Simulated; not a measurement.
# Bi3BaRb2Sb2, a composed functional: a self-consistent calculation at fixed positions

Program: an electronic-structure code (development build), plane waves with its own PAW datasets. The cell is a stack of two films. It was generated, and needn't be a real material.

## Input

Lengths are in Å, energies in eV and positions fractional. Keys for the starting density, mixing and convergence are left out.

```yaml
crystal:
  lattice:
    - [4.925669, -0.002857, -0.011109]
    - [0.002857, -4.892388, 0.043405]
    - [-0.028037, -0.109547, 12.355689]
  atoms:
    - { symbol: Bi, position: [0.001263, 0.868408, 0.123713] }
    - { symbol: Bi, position: [0.555143, 0.908508, 0.310426] }
    - { symbol: Bi, position: [0.506826, 0.336793, 0.099722] }
    - { symbol: Ba, position: [0.029589, 0.32415, 0.297064] }
    - { symbol: Rb, position: [0.142675, 0.713759, 0.585888] }
    - { symbol: Rb, position: [0.593584, 0.267348, 0.858575] }
    - { symbol: Sb, position: [0.576987, 0.221606, 0.571083] }
    - { symbol: Sb, position: [0.158087, 0.76323, 0.861496] }
kpoints:
  mp_grid: { grid: [4, 4, 2], shift: [0.0, 0.5, 0.5] }
magnetization:
  spin_polarized: false
scf:
  occupations: { method: cold, width: 0.0289 }
  lower_state_search: "off"
hamiltonian:
  pseudopotentials: { kind: paw }
  xc: { exchange: r2scan, correlation: pbesol }
basis:
  ecutwfc: 500
```

## Result

- Free energy: -62837.6543 eV per cell, -7854.7068 eV per atom (its zero depends on the PAW datasets)
- Energy extrapolated to zero smearing: -62837.6545 eV per cell
- Valence electrons: 103
- k-points at the start of the run: 16
- Spin: not polarised

Electrons near each atom are the smooth valence density's integral over a sphere (radii in Å: Bi 1.40, Ba 1.40, Rb 1.40, Sb 1.40). The spheres may overlap, only waves up to 11 Å⁻¹ are summed, and the values aren't ionic charges.

| Atom | Electrons |
|---|---|
| Bi 1 | 12.80 |
| Bi 2 | 12.90 |
| Bi 3 | 12.81 |
| Ba 4 | 7.49 |
| Rb 5 | 7.52 |
| Rb 6 | 7.56 |
| Sb 7 | 13.00 |
| Sb 8 | 13.00 |

Long-wave Fourier components of the smooth valence density, as its integral over the cell times exp(-iG·r), in electrons:

| h k l | d, Å | Re | Im |
|---|---|---|---|
| 0 0 1 | 12.354 | 8.17 | -12.3 |
| 0 0 2 | 6.177 | -3.26 | -8.32 |
| 1 0 0 | 4.926 | -10.1 | -2.76 |
| 0 1 0 | 4.892 | 9.67 | -0.83 |
| 1 0 -1 | 4.582 | 0.48 | -7.00 |
| 0 1 1 | 4.576 | -4.11 | -1.21 |
| 1 0 1 | 4.568 | 15.6 | -4.46 |
| 0 1 -1 | 4.521 | -0.90 | 13.8 |
| 0 0 3 | 4.118 | -13.7 | 15.3 |
| 0 1 2 | 3.869 | -15.9 | -4.94 |
| 1 0 -2 | 3.860 | -9.08 | -0.90 |
| 1 0 2 | 3.843 | -0.16 | 1.85 |
| 0 1 -2 | 3.802 | 5.60 | -10.1 |
| 1 1 0 | 3.473 | 17.6 | 30.4 |

This state isn't known to be the ground state.
